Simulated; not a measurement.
# Br2F6Bi2Ru2, PBE: a self-consistent calculation at fixed positions

Program: an electronic-structure code (development build), plane waves with its own PAW datasets. The cell is a known structure type with other elements put in, then strained and with its atoms displaced. It was generated, and needn't be a real material.

## Input

Lengths are in Å, energies in eV and positions fractional. Keys for the starting density, mixing and convergence are left out.

```yaml
crystal:
  lattice:
    - [6.915905, 0.054948, -0.006513]
    - [-0.911621, 3.803231, -0.012171]
    - [-2.747451, -2.171179, 7.295318]
  atoms:
    - { symbol: Br, position: [0.781181, 0.404882, 0.067147] }
    - { symbol: Br, position: [0.230045, 0.58054, 0.931517] }
    - { symbol: F, position: [0.412555, 0.443956, 0.334061] }
    - { symbol: F, position: [0.558077, 0.567181, 0.676896] }
    - { symbol: Bi, position: [0.696414, 0.996824, 0.337063] }
    - { symbol: Bi, position: [0.314017, 0.03235, 0.655227] }
    - { symbol: Ru, position: [0.167469, 0.326729, 0.204148] }
    - { symbol: Ru, position: [0.854959, 0.698458, 0.792325] }
    - { symbol: F, position: [0.113664, 0.286329, 0.407696] }
    - { symbol: F, position: [0.867846, 0.697326, 0.582371] }
    - { symbol: F, position: [0.254811, 0.82445, 0.296968] }
    - { symbol: F, position: [0.74524, 0.225174, 0.680423] }
kpoints:
  mp_grid: { grid: [3, 5, 3], shift: [0.5, 0.5, 0.5] }
magnetization:
  spin_polarized: false
scf:
  occupations: { method: fermi_dirac }
  lower_state_search: "off"
hamiltonian:
  pseudopotentials: { kind: paw }
  xc: pbe
basis:
  ecutwfc: 420
```

## Result

- Free energy: -46954.1259 eV per cell, -3912.8438 eV per atom (its zero depends on the PAW datasets)
- Energy extrapolated to zero smearing: -46954.0302 eV per cell
- Valence electrons: 118
- k-points at the start of the run: 23
- Spin: not polarised

Electrons near each atom are the smooth valence density's integral over a sphere (radii in Å: Br 1.40, F 0.96, Bi 1.40, Ru 1.40). The spheres may overlap, only waves up to 11 Å⁻¹ are summed, and the values aren't ionic charges.

| Atom | Electrons |
|---|---|
| Br 1 | 6.11 |
| Br 2 | 6.10 |
| F 3 | 7.13 |
| F 4 | 6.80 |
| Bi 5 | 12.58 |
| Bi 6 | 12.56 |
| Ru 7 | 17.05 |
| Ru 8 | 16.36 |
| F 9 | 6.77 |
| F 10 | 6.85 |
| F 11 | 6.80 |
| F 12 | 6.84 |

Long-wave Fourier components of the smooth valence density, as its integral over the cell times exp(-iG·r), in electrons:

| h k l | d, Å | Re | Im |
|---|---|---|---|
| 0 0 1 | 7.285 | -17.8 | -0.69 |
| 1 0 0 | 6.172 | 5.58 | -1.33 |
| 1 0 -1 | 6.058 | 28.5 | -0.81 |
| 1 0 1 | 3.986 | -13.3 | -1.27 |
| 1 0 -2 | 3.894 | 3.85 | 0.04 |
| 0 1 -1 | 3.718 | 7.57 | 2.45 |
| 1 -1 0 | 3.688 | 8.44 | 0.00 |
| 0 1 0 | 3.651 | -7.21 | -1.65 |
| 0 0 2 | 3.643 | -31.3 | -1.19 |
| 2 0 -1 | 3.368 | 24.5 | -5.72 |
| 1 -1 1 | 3.358 | 27.2 | 2.06 |
| 1 -1 -1 | 3.227 | -35.3 | -0.40 |
| 2 0 0 | 3.086 | -28.9 | 3.41 |
| 0 1 -2 | 3.052 | 5.70 | -2.12 |

This state isn't known to be the ground state.
